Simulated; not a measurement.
# Ni4HCd, a composed functional: a self-consistent calculation at fixed positions

Program: an electronic-structure code (development build), plane waves with its own PAW datasets. The cell is a known structure type with other elements put in, at an estimated volume. It was generated, and needn't be a real material.

## Input

Lengths are in Å, energies in eV and positions fractional. Keys for the starting density, mixing and convergence are left out.

```yaml
crystal:
  lattice:
    - [0.0, 3.19794671, 3.19794671]
    - [3.19794671, 0.0, 3.19794671]
    - [3.19794671, 3.19794671, 0.0]
  atoms:
    - { symbol: Ni, position: [0.62567, 0.62567, 0.62567] }
    - { symbol: Ni, position: [0.12299, 0.62567, 0.62567] }
    - { symbol: Ni, position: [0.62567, 0.62567, 0.12299] }
    - { symbol: Ni, position: [0.62567, 0.12299, 0.62567] }
    - { symbol: H, position: [0.25, 0.25, 0.25] }
    - { symbol: Cd, position: [0.0, 0.0, 0.0] }
kpoints:
  mp_grid: { grid: [5, 5, 5], shift: [0.0, 0.0, 0.0] }
magnetization:
  spin_polarized: false
scf:
  occupations: { method: fermi_dirac }
  lower_state_search: "off"
hamiltonian:
  pseudopotentials: { kind: paw }
  xc: { exchange: rpbe, correlation: lyp }
basis:
  ecutwfc: 420
```

## Result

- Free energy: -31650.9136 eV per cell, -5275.1523 eV per atom (its zero depends on the PAW datasets)
- Energy extrapolated to zero smearing: -31650.7978 eV per cell
- Valence electrons: 93
- k-points at the start of the run: 10
- Spin: not polarised

Electrons near each atom are the smooth valence density's integral over a sphere (radii in Å: Ni 1.38, H 0.66, Cd 1.40). The spheres may overlap, only waves up to 11 Å⁻¹ are summed, and the values aren't ionic charges.

| Atom | Electrons |
|---|---|
| Ni 1 | 18.19 |
| Ni 2 | 18.19 |
| Ni 3 | 18.19 |
| Ni 4 | 18.19 |
| H 5 | 0.48 |
| Cd 6 | 19.15 |

Long-wave Fourier components of the smooth valence density, as its integral over the cell times exp(-iG·r), in electrons:

| h k l | d, Å | Re | Im |
|---|---|---|---|
| 0 0 1 | 3.693 | -5.55 | 20.5 |
| 0 1 0 | 3.693 | -5.55 | 20.5 |
| 1 0 0 | 3.693 | -5.55 | 20.5 |
| 1 1 1 | 3.693 | -5.55 | -20.5 |
| 0 1 1 | 3.198 | 12.8 | 0.00 |
| 1 0 1 | 3.198 | 12.8 | 0.00 |
| 1 1 0 | 3.198 | 12.8 | 0.00 |
| 0 1 -1 | 2.261 | 11.1 | 0.00 |
| 1 0 -1 | 2.261 | 11.1 | 0.00 |
| 1 1 2 | 2.261 | 11.1 | 0.00 |
| 1 2 1 | 2.261 | 11.1 | 0.00 |
| 1 -1 0 | 2.261 | 11.1 | 0.00 |
| 2 1 1 | 2.261 | 11.1 | 0.00 |
| 0 1 2 | 1.928 | 23.2 | 14.7 |

This state isn't known to be the ground state.
